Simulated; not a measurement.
# Ba2TlYO6, a composed functional: a self-consistent calculation at fixed positions

Program: an electronic-structure code (development build), plane waves with its own PAW datasets. The cell is a known structure type with other elements put in, at an estimated volume. It was generated, and needn't be a real material.

## Input

Lengths are in Å, energies in eV and positions fractional. Keys for the starting density, mixing and convergence are left out.

```yaml
crystal:
  lattice:
    - [0.0, 4.313988, 4.313988]
    - [4.313988, 0.0, 4.313988]
    - [4.313988, 4.313988, 0.0]
  atoms:
    - { symbol: Ba, position: [0.25, 0.25, 0.25] }
    - { symbol: Ba, position: [0.75, 0.75, 0.75] }
    - { symbol: Tl, position: [0.0, 0.0, 0.0] }
    - { symbol: "Y", position: [0.5, 0.5, 0.5] }
    - { symbol: O, position: [0.754, 0.246, 0.246] }
    - { symbol: O, position: [0.246, 0.754, 0.246] }
    - { symbol: O, position: [0.246, 0.754, 0.754] }
    - { symbol: O, position: [0.754, 0.246, 0.754] }
    - { symbol: O, position: [0.246, 0.246, 0.754] }
    - { symbol: O, position: [0.754, 0.754, 0.246] }
kpoints:
  mp_grid: { grid: [2, 2, 2], shift: [0, 0, 0] }
magnetization:
  spin_polarized: false
scf:
  occupations: { method: fermi_dirac, width: 0.0104 }
hamiltonian:
  pseudopotentials: { kind: paw }
  xc:
    exchange: pbe
    correlation: pbe
    exx: { coeff: 0.208, omega: 0.289 }
basis:
  ecutwfc: 420
```

## Result

The hybrid ran on the mesh above. Its free energy and density were then corrected to a 4×4×4 mesh, by adding the change that a PBE run showed between the two meshes.

- Free energy: -30612.1731 eV per cell, -3061.2173 eV per atom (its zero depends on the PAW datasets)
- Valence electrons: 80
- k-points at the start of the run: 3
- Spin: not polarised

Electrons near each atom are the smooth valence density's integral over a sphere (radii in Å: Ba 1.40, Tl 1.40, Y 1.40, O 0.95). The spheres may overlap, only waves up to 11 Å⁻¹ are summed, and the values aren't ionic charges.

| Atom | Electrons |
|---|---|
| Ba 1 | 7.31 |
| Ba 2 | 7.31 |
| Tl 3 | 11.65 |
| Y 4 | 9.23 |
| O 5 | 5.63 |
| O 6 | 5.63 |
| O 7 | 5.63 |
| O 8 | 5.63 |
| O 9 | 5.63 |
| O 10 | 5.63 |

Long-wave Fourier components of the smooth valence density, as its integral over the cell times exp(-iG·r), in electrons:

| h k l | d, Å | Re | Im |
|---|---|---|---|
| 0 0 1 | 4.981 | 2.74 | 0.00 |
| 0 1 0 | 4.981 | 2.74 | 0.00 |
| 1 0 0 | 4.981 | 2.74 | 0.00 |
| 1 1 1 | 4.981 | 2.74 | 0.00 |
| 0 1 1 | 4.314 | 15.8 | 0.00 |
| 1 0 1 | 4.314 | 15.8 | 0.00 |
| 1 1 0 | 4.314 | 15.8 | 0.00 |
| 0 1 -1 | 3.050 | 10.1 | 0.00 |
| 1 0 -1 | 3.050 | 10.1 | 0.00 |
| 1 1 2 | 3.050 | 10.1 | 0.00 |
| 1 2 1 | 3.050 | 10.1 | 0.00 |
| 1 -1 0 | 3.050 | 10.1 | 0.00 |
| 2 1 1 | 3.050 | 10.1 | 0.00 |
| 0 1 2 | 2.601 | 1.20 | 0.00 |

This state isn't known to be the ground state.
